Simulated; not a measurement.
# B4Er2C4, PBE: a self-consistent calculation at fixed positions

Program: an electronic-structure code (development build), plane waves with its own PAW datasets. The cell is a slab in vacuum. It was generated, and needn't be a real material.

## Input

Lengths are in Å, energies in eV and positions fractional. Keys for the starting density, mixing and convergence are left out.

```yaml
crystal:
  lattice:
    - [5.266681, 0.0, 0.0]
    - [-0.005069, 6.305981, 0.0]
    - [0.0, 0.0, 10.467289]
  atoms:
    - { symbol: B, position: [0.861642, 0.131212, 0.235729] }
    - { symbol: B, position: [0.366455, 0.959821, 0.163149] }
    - { symbol: B, position: [0.129229, 0.63101, 0.023289] }
    - { symbol: B, position: [0.655352, 0.776461, 0.086948] }
    - { symbol: Er, position: [0.017827, 0.724572, 0.253315] }
    - { symbol: Er, position: [0.513681, 0.338879, 0.117181] }
    - { symbol: C, position: [0.657913, 0.985205, 0.174776] }
    - { symbol: C, position: [0.173332, 0.102132, 0.214708] }
    - { symbol: C, position: [0.341567, 0.749708, 0.06763] }
    - { symbol: C, position: [0.838523, 0.640906, 0.019213] }
kpoints:
  mp_grid: { grid: [4, 3, 1], shift: [0.5, 0.0, 0.0] }
magnetization:
  spin_polarized: false
scf:
  occupations: { method: fermi_dirac }
  lower_state_search: "off"
hamiltonian:
  pseudopotentials: { kind: paw }
  xc: pbe
basis:
  ecutwfc: 420
```

## Result

- Free energy: -25794.8234 eV per cell, -2579.4823 eV per atom (its zero depends on the PAW datasets)
- Energy extrapolated to zero smearing: -25794.2556 eV per cell
- Valence electrons: 72
- k-points at the start of the run: 6
- Spin: not polarised

Electrons near each atom are the smooth valence density's integral over a sphere (radii in Å: B 1.15, Er 1.40, C 1.06). The spheres may overlap, only waves up to 11 Å⁻¹ are summed, and the values aren't ionic charges.

| Atom | Electrons |
|---|---|
| B 1 | 3.08 |
| B 2 | 3.89 |
| B 3 | 3.51 |
| B 4 | 3.69 |
| Er 5 | 20.09 |
| Er 6 | 20.02 |
| C 7 | 4.27 |
| C 8 | 3.95 |
| C 9 | 4.21 |
| C 10 | 4.02 |

Long-wave Fourier components of the smooth valence density, as its integral over the cell times exp(-iG·r), in electrons:

| h k l | d, Å | Re | Im |
|---|---|---|---|
| 0 0 1 | 10.467 | 32.1 | -51.4 |
| 0 1 0 | 6.306 | -6.26 | 10.3 |
| 0 1 1 | 5.402 | 0.50 | -1.96 |
| 0 1 -1 | 5.402 | -15.2 | -3.07 |
| 1 0 0 | 5.267 | -0.02 | -0.21 |
| 0 0 2 | 5.234 | -16.6 | -30.7 |
| 1 0 1 | 4.705 | -15.2 | -3.53 |
| 1 0 -1 | 4.705 | -12.8 | 6.38 |
| 1 -1 0 | 4.044 | 0.56 | -29.3 |
| 1 1 0 | 4.041 | 5.94 | 27.1 |
| 0 1 2 | 4.027 | -17.7 | -4.76 |
| 0 1 -2 | 4.027 | 3.07 | -13.2 |
| 1 -1 1 | 3.772 | -20.0 | -10.2 |
| 1 -1 -1 | 3.772 | 25.8 | -10.4 |

This state isn't known to be the ground state.
